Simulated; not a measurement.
# LiPt7, a composed functional: a self-consistent calculation at fixed positions

Program: an electronic-structure code (development build), plane waves with its own PAW datasets. The cell is disordered. It was generated, and needn't be a real material.

## Input

Lengths are in Å, energies in eV and positions fractional. Keys for the starting density, mixing and convergence are left out.

```yaml
crystal:
  lattice:
    - [5.197372, 0.492503, -0.767258]
    - [-0.400715, 4.28425, 1.13355]
    - [0.714174, -0.430962, 5.645447]
  atoms:
    - { symbol: Li, position: [0.007842, 0.595406, 0.550144] }
    - { symbol: Pt, position: [0.076889, 0.435087, 0.997052] }
    - { symbol: Pt, position: [0.669953, 0.645487, 0.15418] }
    - { symbol: Pt, position: [0.837762, 0.105391, 0.347175] }
    - { symbol: Pt, position: [0.734348, 0.080208, 0.792945] }
    - { symbol: Pt, position: [0.217177, 0.065071, 0.716806] }
    - { symbol: Pt, position: [0.486605, 0.572105, 0.640626] }
    - { symbol: Pt, position: [0.308056, 0.957188, 0.286299] }
kpoints:
  mp_grid: { grid: [4, 4, 3], shift: [0.0, 0.0, 0.0] }
magnetization:
  spin_polarized: false
scf:
  occupations: { method: fermi_dirac }
  lower_state_search: "off"
hamiltonian:
  pseudopotentials: { kind: paw }
  xc: { exchange: r2scan, correlation: pbesol }
basis:
  ecutwfc: 500
```

## Result

- Free energy: -88057.4011 eV per cell, -11007.1751 eV per atom (its zero depends on the PAW datasets)
- Energy extrapolated to zero smearing: -88057.2567 eV per cell
- Valence electrons: 129
- k-points at the start of the run: 26
- Spin: not polarised

Electrons near each atom are the smooth valence density's integral over a sphere (radii in Å: Li 1.40, Pt 1.40). The spheres may overlap, only waves up to 11 Å⁻¹ are summed, and the values aren't ionic charges.

| Atom | Electrons |
|---|---|
| Li 1 | 3.30 |
| Pt 2 | 16.99 |
| Pt 3 | 17.04 |
| Pt 4 | 17.12 |
| Pt 5 | 17.08 |
| Pt 6 | 17.10 |
| Pt 7 | 17.02 |
| Pt 8 | 17.01 |

Long-wave Fourier components of the smooth valence density, as its integral over the cell times exp(-iG·r), in electrons:

| h k l | d, Å | Re | Im |
|---|---|---|---|
| 0 0 1 | 5.624 | 0.56 | 2.54 |
| 1 0 0 | 5.272 | -2.36 | 3.78 |
| 0 1 0 | 4.384 | 13.8 | -4.25 |
| 1 0 -1 | 3.889 | 2.88 | 7.48 |
| 1 0 1 | 3.805 | 18.0 | 0.08 |
| 0 1 1 | 3.778 | -3.69 | -2.11 |
| 1 -1 0 | 3.425 | 4.69 | 15.1 |
| 1 1 0 | 3.320 | 5.18 | -21.3 |
| 0 1 -1 | 3.208 | -24.0 | 0.32 |
| 1 -1 -1 | 3.134 | -0.80 | -0.26 |
| 1 1 1 | 3.011 | -34.5 | 7.09 |
| 0 0 2 | 2.812 | -24.7 | -4.98 |
| 1 -1 1 | 2.753 | -10.2 | 9.26 |
| 1 1 -1 | 2.727 | -9.24 | -3.42 |

This state isn't known to be the ground state.
